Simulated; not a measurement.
# OAl, r2SCAN: a self-consistent calculation at fixed positions

Program: an electronic-structure code (development build), plane waves with its own PAW datasets. The system is an isolated atom, molecule or cluster in a periodic box.

## Input

Lengths are in Å, energies in eV and positions fractional. Keys for the starting density, mixing and convergence are left out.

```yaml
crystal:
  lattice:
    - [11.201688, 0.0, 0.0]
    - [0.0, 10.301885, 0.0]
    - [0.0, 0.0, 11.357616]
  atoms:
    - { symbol: O, position: [0.108063, 0.307378, 0.811779] }
    - { symbol: Al, position: [0.007346, 0.335563, 0.993105] }
kpoints:
  mp_grid: { grid: [1, 1, 1], shift: [0.0, 0.0, 0.0] }
magnetization:
  spin_polarized: false
scf:
  occupations: { method: fermi_dirac }
  lower_state_search: "off"
hamiltonian:
  pseudopotentials: { kind: paw }
  xc: r2scan
basis:
  ecutwfc: 500
```

## Result

- Free energy: -1102.4161 eV per cell, -551.2081 eV per atom (its zero depends on the PAW datasets)
- Energy extrapolated to zero smearing: -1102.2842 eV per cell
- Valence electrons: 9
- k-points at the start of the run: 1
- Spin: not polarised

Electrons near each atom are the smooth valence density's integral over a sphere (radii in Å: O 0.95, Al 1.40). The spheres may overlap, only waves up to 11 Å⁻¹ are summed, and the values aren't ionic charges.

| Atom | Electrons |
|---|---|
| O 1 | 5.26 |
| Al 2 | 1.46 |

Long-wave Fourier components of the smooth valence density, as its integral over the cell times exp(-iG·r), in electrons:

| h k l | d, Å | Re | Im |
|---|---|---|---|
| 0 0 1 | 11.358 | 4.60 | 5.85 |
| 1 0 0 | 11.202 | 7.13 | -4.01 |
| 0 1 0 | 10.302 | -3.34 | -7.74 |
| 1 0 1 | 7.975 | 7.36 | 2.91 |
| 1 0 -1 | 7.975 | 0.19 | -5.92 |
| 0 1 1 | 7.630 | 3.46 | -5.80 |
| 0 1 -1 | 7.630 | -7.10 | -1.84 |
| 1 1 0 | 7.583 | -6.29 | -4.73 |
| 1 -1 0 | 7.583 | 0.93 | 7.46 |
| 1 1 1 | 6.306 | -0.10 | -7.32 |
| 1 1 -1 | 6.306 | -5.63 | 2.13 |
| 1 -1 1 | 6.306 | -5.37 | 5.36 |
| 1 -1 -1 | 6.306 | 5.06 | 1.89 |
| 0 0 2 | 5.679 | -2.59 | 4.06 |

This state isn't known to be the ground state.
